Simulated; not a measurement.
# Ce2Si4Cr4C2, PBE: a self-consistent calculation at fixed positions

Program: an electronic-structure code (development build), plane waves with its own PAW datasets. The cell is disordered. It was generated, and needn't be a real material.

## Input

Lengths are in Å, energies in eV and positions fractional. Keys for the starting density, mixing and convergence are left out.

```yaml
crystal:
  lattice:
    - [5.28906, 0.772132, -0.697801]
    - [0.990581, 4.997125, 0.695439]
    - [0.408879, 0.059163, 7.423908]
  atoms:
    - { symbol: Ce, position: [0.638532, 0.053435, 0.499463] }
    - { symbol: Ce, position: [0.585983, 0.136534, 0.03525] }
    - { symbol: Si, position: [0.371957, 0.667585, 0.541242] }
    - { symbol: Si, position: [0.760414, 0.527619, 0.435352] }
    - { symbol: Si, position: [0.731596, 0.419473, 0.734238] }
    - { symbol: Si, position: [0.151161, 0.489744, 0.360712] }
    - { symbol: Cr, position: [0.096417, 0.118285, 0.22308] }
    - { symbol: Cr, position: [0.12052, 0.169399, 0.622389] }
    - { symbol: Cr, position: [0.428671, 0.658524, 0.180532] }
    - { symbol: Cr, position: [0.263128, 0.704186, 0.843904] }
    - { symbol: C, position: [0.030004, 0.106146, 0.915001] }
    - { symbol: C, position: [0.048885, 0.480634, 0.009142] }
kpoints:
  mp_grid: { grid: [4, 4, 3], shift: [0.0, 0.5, 0.5] }
magnetization:
  spin_polarized: false
scf:
  occupations: { method: fermi_dirac }
  lower_state_search: "off"
hamiltonian:
  pseudopotentials: { kind: paw }
  xc: pbe
basis:
  ecutwfc: 420
```

## Result

- Free energy: -29698.4173 eV per cell, -2474.8681 eV per atom (its zero depends on the PAW datasets)
- Energy extrapolated to zero smearing: -29698.1467 eV per cell
- Valence electrons: 104
- k-points at the start of the run: 24
- Spin: not polarised

Electrons near each atom are the smooth valence density's integral over a sphere (radii in Å: Ce 1.40, Si 1.40, Cr 1.40, C 1.06). The spheres may overlap, only waves up to 11 Å⁻¹ are summed, and the values aren't ionic charges.

| Atom | Electrons |
|---|---|
| Ce 1 | 9.63 |
| Ce 2 | 9.46 |
| Si 3 | 4.05 |
| Si 4 | 4.31 |
| Si 5 | 3.94 |
| Si 6 | 4.02 |
| Cr 7 | 13.42 |
| Cr 8 | 13.68 |
| Cr 9 | 13.54 |
| Cr 10 | 13.47 |
| C 11 | 3.55 |
| C 12 | 3.34 |

Long-wave Fourier components of the smooth valence density, as its integral over the cell times exp(-iG·r), in electrons:

| h k l | d, Å | Re | Im |
|---|---|---|---|
| 0 0 1 | 7.285 | 3.52 | -5.06 |
| 1 0 0 | 5.080 | 0.16 | -22.0 |
| 0 1 0 | 4.802 | 8.45 | -6.99 |
| 1 0 -1 | 4.447 | -7.32 | -13.1 |
| 0 1 1 | 4.403 | -6.29 | 8.23 |
| 1 1 0 | 4.252 | 17.1 | -16.2 |
| 1 0 1 | 3.935 | -1.56 | -0.49 |
| 1 1 1 | 3.765 | 5.90 | 4.99 |
| 0 1 -1 | 3.705 | -4.88 | 9.75 |
| 0 0 2 | 3.643 | -3.83 | -11.0 |
| 1 1 -1 | 3.585 | 16.7 | 4.52 |
| 0 1 2 | 3.203 | -9.15 | -14.1 |
| 1 0 -2 | 3.161 | -4.05 | 14.6 |
| 1 -1 0 | 3.030 | 1.20 | 19.7 |

This state isn't known to be the ground state.
